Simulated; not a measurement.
# Zr4Pd2, r2SCAN: a self-consistent calculation at fixed positions

Program: an electronic-structure code (development build), plane waves with its own PAW datasets. The cell is strained, with displaced atoms. It was generated, and needn't be a real material.

## Input

Lengths are in Å, energies in eV and positions fractional. Keys for the starting density, mixing and convergence are left out.

```yaml
crystal:
  lattice:
    - [0.02457, 6.615007, 0.07568]
    - [3.306948, 0.012285, -0.077636]
    - [1.787403, 1.59761, -5.404647]
  atoms:
    - { symbol: Zr, position: [0.139654, 0.351958, 0.303942] }
    - { symbol: Zr, position: [0.638477, 0.352974, 0.331627] }
    - { symbol: Zr, position: [0.321379, 0.661848, 0.692865] }
    - { symbol: Zr, position: [0.830468, 0.674059, 0.693653] }
    - { symbol: Pd, position: [0.972178, 0.992241, 0.9997] }
    - { symbol: Pd, position: [0.488105, 0.056952, 0.015031] }
kpoints:
  mp_grid: { grid: [3, 6, 4], shift: [0.0, 0.0, 0.5] }
magnetization:
  spin_polarized: false
scf:
  occupations: { method: fermi_dirac, width: 0.0146 }
  lower_state_search: "off"
hamiltonian:
  pseudopotentials: { kind: paw }
  xc: r2scan
basis:
  ecutwfc: 500
```

## Result

- Free energy: -30754.1871 eV per cell, -5125.6978 eV per atom (its zero depends on the PAW datasets)
- Energy extrapolated to zero smearing: -30754.1856 eV per cell
- Valence electrons: 84
- k-points at the start of the run: 36
- Spin: not polarised

Electrons near each atom are the smooth valence density's integral over a sphere (radii in Å: Zr 1.40, Pd 1.40). The spheres may overlap, only waves up to 11 Å⁻¹ are summed, and the values aren't ionic charges.

| Atom | Electrons |
|---|---|
| Zr 1 | 10.05 |
| Zr 2 | 10.08 |
| Zr 3 | 10.05 |
| Zr 4 | 10.08 |
| Pd 5 | 17.50 |
| Pd 6 | 17.46 |

Long-wave Fourier components of the smooth valence density, as the integral over the cell of the density times exp(-iG·r), in electrons:

| h k l | d, Å | Re | Im |
|---|---|---|---|
| 1 0 0 | 6.363 | 0.24 | 1.30 |
| 0 0 1 | 5.379 | 16.7 | -0.88 |
| 1 0 1 | 4.807 | 0.22 | 2.08 |
| 1 0 -1 | 3.646 | 0.88 | -0.78 |
| 0 1 1 | 3.201 | 9.12 | -3.38 |
| 2 0 0 | 3.182 | 14.1 | 3.88 |
| 2 0 1 | 3.140 | 6.34 | 1.62 |
| 0 1 0 | 3.117 | 9.90 | -2.78 |
| 1 1 1 | 2.951 | -1.13 | 6.88 |
| 1 -1 0 | 2.898 | 1.13 | -3.34 |
| 1 -1 -1 | 2.777 | 1.24 | -3.33 |
| 1 0 2 | 2.763 | -2.21 | 3.37 |
| 1 1 0 | 2.710 | 0.14 | 6.06 |
| 0 0 2 | 2.690 | 6.75 | -1.07 |

This state isn't known to be the ground state.
